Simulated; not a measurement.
# Co2N2, PBE: a self-consistent calculation at fixed positions

Program: an electronic-structure code (development build), plane waves with its own PAW datasets. The cell is a known structure type with other elements put in, at an estimated volume. It was generated, and needn't be a real material.

## Input

Lengths are in Å, energies in eV and positions fractional. Keys for the starting density, mixing and convergence are left out.

```yaml
crystal:
  lattice:
    - [2.2152991, 2.2152991, 0.0]
    - [-2.2152991, 2.2152991, 0.0]
    - [0.0, 0.0, 4.43059821]
  atoms:
    - { symbol: Co, position: [0.0, 0.0, 0.0], spin: 4.0 }
    - { symbol: Co, position: [0.5, 0.5, 0.5], spin: -4.0 }
    - { symbol: "N", position: [0.5, 0.0, 0.25] }
    - { symbol: "N", position: [0.0, 0.5, 0.75] }
kpoints:
  mp_grid: { grid: [6, 6, 4], shift: [0.0, 0.0, 0.0] }
magnetization:
  spin_polarized: true
scf:
  occupations: { method: fermi_dirac }
hamiltonian:
  pseudopotentials: { kind: paw }
  xc: pbe
basis:
  ecutwfc: 420
```

## Result

- Free energy: -11019.5031 eV per cell, -2754.8758 eV per atom (its zero depends on the PAW datasets)
- Energy extrapolated to zero smearing: -11019.4505 eV per cell
- Valence electrons: 44
- k-points at the start of the run: 30
- Spin: collinear
- Total spin moment of the cell: about 0.0 μB

Electrons near each atom are the smooth valence density's integral over a sphere (radii in Å: Co 1.39, N 1.02). The spheres may overlap, only waves up to 11 Å⁻¹ are summed, and the values aren't ionic charges. The spin moments are the program's own, from other spheres that don't overlap.

| Atom | Electrons | Spin moment, μB |
|---|---|---|
| Co 1 | 17.42 | 0.49 |
| Co 2 | 17.42 | -0.49 |
| N 3 | 4.84 | 0.00 |
| N 4 | 4.84 | 0.00 |

Long-wave Fourier components of the smooth valence density, as its integral over the cell times exp(-iG·r), in electrons:

| h k l | d, Å | Re | Im |
|---|---|---|---|
| 0 1 1 | 2.558 | 22.8 | -5.78 |
| 0 1 -1 | 2.558 | 22.8 | 5.78 |
| 1 0 1 | 2.558 | 22.8 | 5.78 |
| 1 0 -1 | 2.558 | 22.8 | -5.78 |
| 0 0 2 | 2.215 | 16.0 | 0.00 |
| 1 1 0 | 2.215 | 16.0 | 0.00 |
| 1 -1 0 | 2.215 | 16.0 | 0.00 |
| 1 1 2 | 1.567 | 17.2 | 0.00 |
| 1 1 -2 | 1.567 | 17.2 | 0.00 |
| 1 -1 2 | 1.567 | 17.2 | 0.00 |
| 1 -1 -2 | 1.567 | 17.2 | 0.00 |
| 0 2 0 | 1.567 | 17.2 | 0.00 |
| 2 0 0 | 1.567 | 17.2 | 0.00 |
| 0 1 3 | 1.336 | 12.1 | 1.31 |

This state isn't known to be the ground state.
